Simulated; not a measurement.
# Mn2Cr4S8, r2SCAN: a self-consistent calculation at fixed positions

Program: an electronic-structure code (development build), plane waves with its own PAW datasets. The cell is disordered. It was generated, and needn't be a real material.

## Input

Lengths are in Å, energies in eV and positions fractional. Keys for the starting density, mixing and convergence are left out.

```yaml
crystal:
  lattice:
    - [6.969149, 0.004994, 0.67958]
    - [-2.032457, 6.778148, -0.819174]
    - [-1.299015, 0.007777, 5.945921]
  atoms:
    - { symbol: Mn, position: [0.366547, 0.900787, 0.763645] }
    - { symbol: Mn, position: [0.843988, 0.107131, 0.360429] }
    - { symbol: Cr, position: [0.573943, 0.712978, 0.448698] }
    - { symbol: Cr, position: [0.030739, 0.47939, 0.662244] }
    - { symbol: Cr, position: [0.164354, 0.187589, 0.933875] }
    - { symbol: Cr, position: [0.34216, 0.981447, 0.284921] }
    - { symbol: S, position: [0.966344, 0.747605, 0.37062] }
    - { symbol: S, position: [0.026526, 0.771413, 0.970091] }
    - { symbol: S, position: [0.499113, 0.431917, 0.754024] }
    - { symbol: S, position: [0.803996, 0.310661, 0.986378] }
    - { symbol: S, position: [0.33191, 0.592908, 0.035715] }
    - { symbol: S, position: [0.766882, 0.947559, 0.903262] }
    - { symbol: S, position: [0.250914, 0.325984, 0.393176] }
    - { symbol: S, position: [0.60516, 0.356149, 0.295864] }
kpoints:
  mp_grid: { grid: [3, 3, 3], shift: [0.0, 0.0, 0.5] }
magnetization:
  spin_polarized: false
scf:
  occupations: { method: fermi_dirac }
  lower_state_search: "off"
hamiltonian:
  pseudopotentials: { kind: paw }
  xc: r2scan
basis:
  ecutwfc: 500
```

## Result

- Free energy: -28564.5054 eV per cell, -2040.3218 eV per atom (its zero depends on the PAW datasets)
- Energy extrapolated to zero smearing: -28564.0357 eV per cell
- Valence electrons: 134
- k-points at the start of the run: 14
- Spin: not polarised

Electrons near each atom are the smooth valence density's integral over a sphere (radii in Å: Mn 1.40, Cr 1.40, S 1.32). The spheres may overlap, only waves up to 11 Å⁻¹ are summed, and the values aren't ionic charges.

| Atom | Electrons |
|---|---|
| Mn 1 | 13.86 |
| Mn 2 | 13.81 |
| Cr 3 | 12.70 |
| Cr 4 | 12.71 |
| Cr 5 | 12.72 |
| Cr 6 | 12.73 |
| S 7 | 5.10 |
| S 8 | 5.12 |
| S 9 | 5.04 |
| S 10 | 5.06 |
| S 11 | 5.09 |
| S 12 | 5.08 |
| S 13 | 5.14 |
| S 14 | 5.11 |

Long-wave Fourier components of the smooth valence density, as the integral over the cell of the density times exp(-iG·r), in electrons:

| h k l | d, Å | Re | Im |
|---|---|---|---|
| 0 1 0 | 6.780 | 13.1 | -0.84 |
| 1 0 0 | 6.627 | -0.32 | -13.4 |
| 0 0 1 | 6.020 | -7.17 | -0.76 |
| 1 -1 0 | 5.676 | -7.38 | 11.0 |
| 1 0 -1 | 4.800 | -5.34 | -18.4 |
| 0 1 -1 | 4.716 | 9.93 | 2.95 |
| 0 1 1 | 4.314 | 1.15 | -22.0 |
| 1 -1 -1 | 4.223 | 5.54 | -0.10 |
| 1 0 1 | 4.177 | 19.1 | -7.71 |
| 1 1 0 | 4.152 | -5.38 | -22.5 |
| 1 -1 1 | 4.042 | 2.59 | -18.8 |
| 1 1 -1 | 3.670 | -1.57 | 15.8 |
| 1 -2 0 | 3.475 | -10.7 | 5.09 |
| 2 -1 0 | 3.413 | -18.4 | 10.2 |

This state isn't known to be the ground state. Spin polarisation was switched off, and a magnetic state may lie much lower.
